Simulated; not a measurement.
# CsZn4As3, PBE: a self-consistent calculation at fixed positions

Program: an electronic-structure code (development build), plane waves with its own PAW datasets. The cell is a slab in vacuum. It was generated, and needn't be a real material.

## Input

Lengths are in Å, energies in eV and positions fractional. Keys for the starting density, mixing and convergence are left out.

```yaml
crystal:
  lattice:
    - [5.925388, 0.0, 0.0]
    - [0.277994, -10.468828, 0.0]
    - [0.0, 0.0, 18.14269758]
  atoms:
    - { symbol: Cs, position: [0.114846, 0.503828, 0.45723344] }
    - { symbol: Zn, position: [0.878936, 0.16163, 0.54304865] }
    - { symbol: Zn, position: [0.383984, 0.148182, 0.54366428] }
    - { symbol: Zn, position: [0.879528, 0.844246, 0.5420504] }
    - { symbol: Zn, position: [0.379352, 0.843579, 0.54285823] }
    - { symbol: As, position: [0.627661, 0.284949, 0.46057533] }
    - { symbol: As, position: [0.633993, 0.722951, 0.45633572] }
    - { symbol: As, position: [0.12414, 0.00544, 0.45641733] }
kpoints:
  mp_grid: { grid: [3, 2, 1], shift: [0.5, 0.0, 0.0] }
magnetization:
  spin_polarized: false
scf:
  occupations: { method: fermi_dirac }
hamiltonian:
  pseudopotentials: { kind: paw }
  xc: pbe
basis:
  ecutwfc: 420
```

## Result

- Free energy: -33511.6944 eV per cell, -4188.9618 eV per atom (its zero depends on the PAW datasets)
- Energy extrapolated to zero smearing: -33511.6022 eV per cell
- Valence electrons: 102
- k-points at the start of the run: 4
- Spin: not polarised

Electrons near each atom are the smooth valence density's integral over a sphere (radii in Å: Cs 1.40, Zn 1.40, As 1.40). The spheres may overlap, only waves up to 11 Å⁻¹ are summed, and the values aren't ionic charges.

| Atom | Electrons |
|---|---|
| Cs 1 | 6.69 |
| Zn 2 | 11.03 |
| Zn 3 | 10.99 |
| Zn 4 | 10.99 |
| Zn 5 | 11.00 |
| As 6 | 13.84 |
| As 7 | 13.85 |
| As 8 | 13.75 |

Long-wave Fourier components of the smooth valence density, as its integral over the cell times exp(-iG·r), in electrons:

| h k l | d, Å | Re | Im |
|---|---|---|---|
| 0 0 1 | 18.143 | -97.0 | -1.38 |
| 0 1 0 | 10.469 | 26.7 | -0.05 |
| 0 0 2 | 9.071 | 83.0 | 2.31 |
| 0 1 1 | 9.068 | -25.1 | 6.38 |
| 0 1 -1 | 9.068 | -25.9 | -6.14 |
| 0 1 2 | 6.856 | 21.5 | -11.8 |
| 0 1 -2 | 6.856 | 22.8 | 11.2 |
| 0 0 3 | 6.048 | -62.8 | -2.47 |
| 1 0 0 | 5.923 | -4.33 | 6.42 |
| 1 0 1 | 5.631 | 5.64 | -5.45 |
| 1 0 -1 | 5.631 | 2.76 | -7.00 |
| 0 1 3 | 5.237 | -16.4 | 15.7 |
| 0 1 -3 | 5.237 | -17.8 | -14.6 |
| 0 2 0 | 5.234 | -20.7 | -0.02 |

This state isn't known to be the ground state.
